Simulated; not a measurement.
# Co2O6Te4, r2SCAN: a self-consistent calculation at fixed positions

Program: an electronic-structure code (development build), plane waves with its own PAW datasets. The cell is a known structure type with other elements put in, at an estimated volume. It was generated, and needn't be a real material.

## Input

Lengths are in Å, energies in eV and positions fractional. Keys for the starting density, mixing and convergence are left out.

```yaml
crystal:
  lattice:
    - [5.13437251, 0.0, 0.0]
    - [0.0, 4.84153455, 0.0]
    - [1.63080709, 0.0, -11.40158857]
  atoms:
    - { symbol: Co, position: [0.202, 0.5, 0.495] }
    - { symbol: Co, position: [0.702, 0.0, 0.495] }
    - { symbol: O, position: [0.183, 0.0, 0.503] }
    - { symbol: O, position: [0.683, 0.5, 0.503] }
    - { symbol: O, position: [0.337, 0.5, 0.323] }
    - { symbol: O, position: [0.837, 0.0, 0.323] }
    - { symbol: Te, position: [0.312, 0.0, 0.273] }
    - { symbol: Te, position: [0.812, 0.5, 0.273] }
    - { symbol: Te, position: [0.182, 0.0, 0.719] }
    - { symbol: Te, position: [0.682, 0.5, 0.719] }
    - { symbol: O, position: [0.218, 0.5, 0.662] }
    - { symbol: O, position: [0.718, 0.0, 0.662] }
kpoints:
  mp_grid: { grid: [4, 4, 2], shift: [0.0, 0.0, 0.5] }
magnetization:
  spin_polarized: true
scf:
  occupations: { method: fermi_dirac }
hamiltonian:
  pseudopotentials: { kind: paw }
  xc: r2scan
basis:
  ecutwfc: 500
```

## Result

- Free energy: -41637.8378 eV per cell, -3469.8198 eV per atom (its zero depends on the PAW datasets)
- Energy extrapolated to zero smearing: -41637.7221 eV per cell
- Valence electrons: 134
- k-points at the start of the run: 16 (the crystal's symmetry wasn't imposed)
- Spin: collinear
- Total spin moment of the cell: about 5.8 μB

Electrons near each atom are the smooth valence density's integral over a sphere (radii in Å: Co 1.39, O 0.95, Te 1.40). The spheres may overlap, only waves up to 11 Å⁻¹ are summed, and the values aren't ionic charges. The spin moments are the program's own, from other spheres that don't overlap.

| Atom | Electrons | Spin moment, μB |
|---|---|---|
| Co 1 | 16.13 | 2.44 |
| Co 2 | 16.13 | 2.44 |
| O 3 | 5.43 | 0.17 |
| O 4 | 5.43 | 0.17 |
| O 5 | 5.52 | 0.04 |
| O 6 | 5.52 | 0.04 |
| Te 7 | 13.76 | 0.00 |
| Te 8 | 13.76 | 0.00 |
| Te 9 | 13.72 | -0.03 |
| Te 10 | 13.72 | -0.03 |
| O 11 | 5.52 | 0.04 |
| O 12 | 5.52 | 0.04 |

Long-wave Fourier components of the smooth valence density, as its integral over the cell times exp(-iG·r), in electrons:

| h k l | d, Å | Re | Im |
|---|---|---|---|
| 0 0 1 | 11.402 | -66.5 | -1.63 |
| 0 0 2 | 5.701 | -20.3 | -2.18 |
| 0 0 3 | 3.800 | 3.69 | 2.31 |
| 1 1 0 | 3.506 | -0.15 | -4.16 |
| 1 -1 0 | 3.506 | -0.15 | -4.17 |
| 1 1 1 | 3.447 | 1.96 | -8.17 |
| 1 -1 1 | 3.447 | 1.98 | -8.17 |
| 1 1 -1 | 3.263 | 2.44 | -28.2 |
| 1 -1 -1 | 3.263 | 2.42 | -28.2 |
| 1 1 2 | 3.126 | -7.75 | 39.9 |
| 1 -1 2 | 3.126 | -7.77 | 39.9 |
| 1 1 -2 | 2.864 | -4.39 | 38.0 |
| 1 -1 -2 | 2.864 | -4.36 | 38.0 |
| 0 0 4 | 2.850 | 52.7 | 3.76 |

This state isn't known to be the ground state.
